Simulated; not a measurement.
# CP, a composed functional: a self-consistent calculation at fixed positions

Program: an electronic-structure code (development build), plane waves with its own PAW datasets. The cell is a known structure type with other elements put in, then strained and with its atoms displaced. It was generated, and needn't be a real material.

## Input

Lengths are in Å, energies in eV and positions fractional. Keys for the starting density, mixing and convergence are left out.

```yaml
crystal:
  lattice:
    - [-0.015123, 2.360681, 2.379221]
    - [2.363793, 0.0156, 2.348498]
    - [2.398826, 2.364992, -0.019434]
  atoms:
    - { symbol: C, position: [0.964398, 0.103301, 0.971669] }
    - { symbol: P, position: [0.269034, 0.109402, 0.367553] }
kpoints:
  mp_grid: { grid: [6, 7, 6], shift: [0.0, 0.5, 0.5] }
magnetization:
  spin_polarized: false
scf:
  occupations: { method: fermi_dirac }
  lower_state_search: "off"
hamiltonian:
  pseudopotentials: { kind: paw }
  xc:
    exchange: { pbe: { weight: 1.0, kappa: 1.128, mu: 0.2036 } }
    correlation: lda
basis:
  ecutwfc: 420
```

## Result

- Free energy: -1022.6076 eV per cell, -511.3038 eV per atom (its zero depends on the PAW datasets)
- Energy extrapolated to zero smearing: -1022.5910 eV per cell
- Valence electrons: 9
- k-points at the start of the run: 126
- Spin: not polarised

Electrons near each atom are the smooth valence density's integral over a sphere (radii in Å: C 1.06, P 1.39). The spheres may overlap, only waves up to 11 Å⁻¹ are summed, and the values aren't ionic charges.

| Atom | Electrons |
|---|---|
| C 1 | 3.80 |
| P 2 | 4.88 |

Long-wave Fourier components of the smooth valence density, as its integral over the cell times exp(-iG·r), in electrons:

| h k l | d, Å | Re | Im |
|---|---|---|---|
| 0 0 1 | 2.762 | 1.17 | -0.62 |
| 1 0 0 | 2.755 | 1.96 | -0.94 |
| 1 1 1 | 2.732 | 2.07 | 0.88 |
| 0 1 0 | 2.708 | 2.61 | -2.03 |
| 0 1 1 | 2.388 | 0.70 | -0.90 |
| 1 1 0 | 2.373 | 0.95 | -1.34 |
| 1 0 1 | 2.355 | 1.03 | 1.33 |
| 1 0 -1 | 1.702 | 0.69 | 0.00 |
| 1 1 2 | 1.684 | 0.63 | 0.00 |
| 2 1 1 | 1.676 | 0.67 | -0.02 |
| 1 -1 0 | 1.670 | 0.43 | 0.55 |
| 0 1 -1 | 1.667 | 0.46 | -0.54 |
| 1 2 1 | 1.666 | 0.41 | -0.55 |
| 0 1 2 | 1.449 | 0.09 | -0.22 |

This state isn't known to be the ground state.
